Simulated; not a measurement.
# O6WCs2Ni, PBE +U: a self-consistent calculation at fixed positions

Program: an electronic-structure code (development build), plane waves with its own PAW datasets. The cell is a known structure type with other elements put in, then strained and with its atoms displaced. It was generated, and needn't be a real material.

## Input

Lengths are in Å, energies in eV and positions fractional. Keys for the starting density, mixing and convergence are left out.

```yaml
crystal:
  lattice:
    - [-0.054936, 4.138464, 4.173399]
    - [4.084039, -0.045306, 4.16377]
    - [4.063343, 4.108138, -0.02461]
  atoms:
    - { symbol: O, position: [0.782621, 0.228085, 0.228172], spin: 0.0 }
    - { symbol: O, position: [0.242965, 0.760096, 0.23237], spin: 0.0 }
    - { symbol: O, position: [0.224672, 0.76183, 0.757073], spin: 0.0 }
    - { symbol: O, position: [0.779322, 0.226966, 0.771782], spin: 0.0 }
    - { symbol: O, position: [0.223994, 0.222134, 0.774815], spin: 0.0 }
    - { symbol: O, position: [0.770694, 0.769309, 0.234079], spin: 0.0 }
    - { symbol: W, position: [0.996439, 0.977037, 0.025525], spin: 1.0 }
    - { symbol: Cs, position: [0.268014, 0.250724, 0.236324], spin: 0.0 }
    - { symbol: Cs, position: [0.741206, 0.754042, 0.759366], spin: 0.0 }
    - { symbol: Ni, position: [0.480839, 0.503259, 0.515218], spin: 2.0 }
kpoints:
  mp_grid: { grid: [4, 4, 4], shift: [0.0, 0.5, 0.5] }
magnetization:
  spin_polarized: true
scf:
  occupations: { method: fermi_dirac, width: 0.039 }
hamiltonian:
  pseudopotentials: { kind: paw }
  xc: pbe
  hubbard:
    projectors: all-electron-ortho-atomic
    sites:
      - { species: Ni, l: d, u_eff: 6.3 }
      - { species: W, l: d, u_eff: 3.64 }
basis:
  ecutwfc: 420
```

## Result

- Free energy: -30962.5485 eV per cell, -3096.2548 eV per atom (its zero depends on the PAW datasets)
- Energy extrapolated to zero smearing: -30962.5280 eV per cell
- Valence electrons: 86
- k-points at the start of the run: 32
- Spin: collinear
- Total spin moment of the cell: about 4.0 μB

Electrons near each atom are the smooth valence density's integral over a sphere (radii in Å: O 0.95, W 1.40, Cs 1.40, Ni 1.38). The spheres may overlap, only waves up to 11 Å⁻¹ are summed, and the values aren't ionic charges. The spin moments are the program's own, from other spheres that don't overlap.

| Atom | Electrons | Spin moment, μB |
|---|---|---|
| O 1 | 5.67 | 0.25 |
| O 2 | 5.70 | 0.18 |
| O 3 | 5.62 | 0.38 |
| O 4 | 5.58 | 0.49 |
| O 5 | 5.57 | 0.53 |
| O 6 | 5.74 | 0.12 |
| W 7 | 13.63 | -0.04 |
| Cs 8 | 6.78 | 0.04 |
| Cs 9 | 6.78 | 0.04 |
| Ni 10 | 16.94 | 1.75 |

Long-wave Fourier components of the smooth valence density, as its integral over the cell times exp(-iG·r), in electrons:

| h k l | d, Å | Re | Im |
|---|---|---|---|
| 1 0 0 | 4.820 | -1.44 | -1.72 |
| 0 1 0 | 4.805 | -1.50 | 2.00 |
| 0 0 1 | 4.772 | -0.94 | -0.23 |
| 1 1 1 | 4.735 | -2.00 | -0.04 |
| 1 1 0 | 4.181 | 25.2 | 2.88 |
| 1 0 1 | 4.145 | 25.1 | 0.19 |
| 0 1 1 | 4.101 | 25.0 | -2.41 |
| 0 1 -1 | 2.949 | 17.4 | 1.91 |
| 1 -1 0 | 2.942 | 17.5 | 2.28 |
| 1 0 -1 | 2.940 | 17.2 | 3.63 |
| 2 1 1 | 2.938 | 17.6 | 2.50 |
| 1 2 1 | 2.915 | 17.4 | -0.55 |
| 1 1 2 | 2.889 | 17.0 | -2.89 |
| 2 1 0 | 2.522 | -6.09 | -2.02 |

This state isn't known to be the ground state.
